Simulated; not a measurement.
# Li8Pb3, PBE: a self-consistent calculation at fixed positions

Program: an electronic-structure code (development build), plane waves with its own PAW datasets. The cell matches entry 1528240 of the Crystallography Open Database, at 0.977 times its volume per atom.

## Input

Lengths are in Å, energies in eV and positions fractional. Keys for the starting density, mixing and convergence are left out.

```yaml
crystal:
  lattice:
    - [0.0, 4.720323, 0.0]
    - [4.088235, -2.360162, 0.0]
    - [2.725046, 0.0, -10.600296]
  atoms:
    - { symbol: Li, position: [0.1818, 0.3636, 0.4545] }
    - { symbol: Li, position: [0.8182, 0.6364, 0.5455] }
    - { symbol: Li, position: [0.0909, 0.1818, 0.7273] }
    - { symbol: Li, position: [0.9091, 0.8182, 0.2727] }
    - { symbol: Pb, position: [0.4545, 0.909, 0.6364] }
    - { symbol: Pb, position: [0.5455, 0.091, 0.3636] }
    - { symbol: Pb, position: [0.0, 0.0, 0.0] }
    - { symbol: Li, position: [0.2727, 0.5454, 0.1818] }
    - { symbol: Li, position: [0.7273, 0.4546, 0.8182] }
    - { symbol: Li, position: [0.3636, 0.7272, 0.9091] }
    - { symbol: Li, position: [0.6364, 0.2728, 0.0909] }
kpoints:
  mp_grid: { grid: [5, 5, 2], shift: [0.0, 0.0, 0.5] }
magnetization:
  spin_polarized: false
scf:
  occupations: { method: fermi_dirac }
  lower_state_search: "off"
hamiltonian:
  pseudopotentials: { kind: paw }
  xc: pbe
basis:
  ecutwfc: 420
```

## Result

- Free energy: -37360.3261 eV per cell, -3396.3933 eV per atom (its zero depends on the PAW datasets)
- Energy extrapolated to zero smearing: -37360.2827 eV per cell
- Valence electrons: 66
- k-points at the start of the run: 15
- Spin: not polarised

Electrons near each atom are the smooth valence density's integral over a sphere (radii in Å: Li 1.40, Pb 1.40). The spheres may overlap, only waves up to 11 Å⁻¹ are summed, and the values aren't ionic charges.

| Atom | Electrons |
|---|---|
| Li 1 | 2.67 |
| Li 2 | 2.67 |
| Li 3 | 2.71 |
| Li 4 | 2.71 |
| Pb 5 | 12.16 |
| Pb 6 | 12.16 |
| Pb 7 | 12.13 |
| Li 8 | 2.53 |
| Li 9 | 2.53 |
| Li 10 | 2.69 |
| Li 11 | 2.69 |

Long-wave Fourier components of the smooth valence density, as the integral over the cell of the density times exp(-iG·r), in electrons:

| h k l | d, Å | Re | Im |
|---|---|---|---|
| 0 0 1 | 10.600 | -3.19 | 0.00 |
| 0 0 2 | 5.300 | 6.30 | 0.00 |
| 0 1 1 | 4.055 | -6.86 | 0.00 |
| 1 0 0 | 4.055 | -6.85 | 0.00 |
| 1 -1 0 | 4.055 | -6.85 | 0.00 |
| 0 1 0 | 3.959 | 19.9 | 0.00 |
| 1 0 1 | 3.959 | 19.9 | 0.00 |
| 1 -1 -1 | 3.959 | 19.9 | 0.00 |
| 0 1 2 | 3.636 | 12.6 | 0.00 |
| 1 0 -1 | 3.636 | 12.6 | 0.00 |
| 1 -1 1 | 3.636 | 12.6 | 0.00 |
| 0 0 3 | 3.533 | 18.3 | 0.00 |
| 0 1 -1 | 3.439 | 4.74 | 0.00 |
| 1 0 2 | 3.439 | 4.73 | 0.00 |

This state isn't known to be the ground state.
